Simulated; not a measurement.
# Y2Ru4Ge4, PBE: a self-consistent calculation at fixed positions

Program: an electronic-structure code (development build), plane waves with its own PAW datasets. The cell is a slab in vacuum. It was generated, and needn't be a real material.

## Input

Lengths are in Å, energies in eV and positions fractional. Keys for the starting density, mixing and convergence are left out.

```yaml
crystal:
  lattice:
    - [4.178044, 0.0, 0.0]
    - [2.068086, -5.265164, 0.0]
    - [0.0, 0.0, 17.545973]
  atoms:
    - { symbol: "Y", position: [0.933499, 0.151272, 0.106528] }
    - { symbol: "Y", position: [0.762355, 0.46107, 0.333064] }
    - { symbol: Ru, position: [0.635761, 0.747002, 0.173469] }
    - { symbol: Ru, position: [0.501787, 0.037344, 0.380564] }
    - { symbol: Ru, position: [0.213944, 0.577356, 0.060948] }
    - { symbol: Ru, position: [0.051217, 0.902137, 0.272848] }
    - { symbol: Ge, position: [0.219592, 0.530667, 0.191094] }
    - { symbol: Ge, position: [0.076181, 0.836988, 0.409425] }
    - { symbol: Ge, position: [0.597437, 0.761471, 0.027081] }
    - { symbol: Ge, position: [0.459682, 0.094068, 0.249057] }
kpoints:
  mp_grid: { grid: [5, 4, 1], shift: [0.5, 0.0, 0.0] }
magnetization:
  spin_polarized: false
scf:
  occupations: { method: fermi_dirac }
  lower_state_search: "off"
hamiltonian:
  pseudopotentials: { kind: paw }
  xc: pbe
basis:
  ecutwfc: 420
```

## Result

- Free energy: -48392.6280 eV per cell, -4839.2628 eV per atom (its zero depends on the PAW datasets)
- Energy extrapolated to zero smearing: -48392.4863 eV per cell
- Valence electrons: 142
- k-points at the start of the run: 11
- Spin: not polarised

Electrons near each atom are the smooth valence density's integral over a sphere (radii in Å: Y 1.40, Ru 1.40, Ge 1.40). The spheres may overlap, only waves up to 11 Å⁻¹ are summed, and the values aren't ionic charges.

| Atom | Electrons |
|---|---|
| Y 1 | 8.77 |
| Y 2 | 8.80 |
| Ru 3 | 15.50 |
| Ru 4 | 15.31 |
| Ru 5 | 15.33 |
| Ru 6 | 15.53 |
| Ge 7 | 13.72 |
| Ge 8 | 13.23 |
| Ge 9 | 13.16 |
| Ge 10 | 13.90 |

Long-wave Fourier components of the smooth valence density, as its integral over the cell times exp(-iG·r), in electrons:

| h k l | d, Å | Re | Im |
|---|---|---|---|
| 0 0 1 | 17.546 | 18.2 | -98.5 |
| 0 0 2 | 8.773 | -18.9 | -6.08 |
| 0 0 3 | 5.849 | 12.6 | -17.2 |
| 0 1 0 | 5.265 | 14.2 | 33.9 |
| 0 1 1 | 5.043 | -6.18 | -0.73 |
| 0 1 -1 | 5.043 | -39.9 | 26.5 |
| 0 1 2 | 4.514 | -2.99 | 34.8 |
| 0 1 -2 | 4.514 | -17.6 | -16.3 |
| 0 0 4 | 4.386 | -2.05 | -2.40 |
| 0 1 3 | 3.913 | 20.3 | 5.52 |
| 0 1 -3 | 3.913 | -0.17 | -2.58 |
| 1 0 0 | 3.889 | -6.88 | -9.08 |
| 1 1 0 | 3.878 | -6.84 | 11.6 |
| 1 0 1 | 3.797 | -13.0 | 2.86 |

This state isn't known to be the ground state.
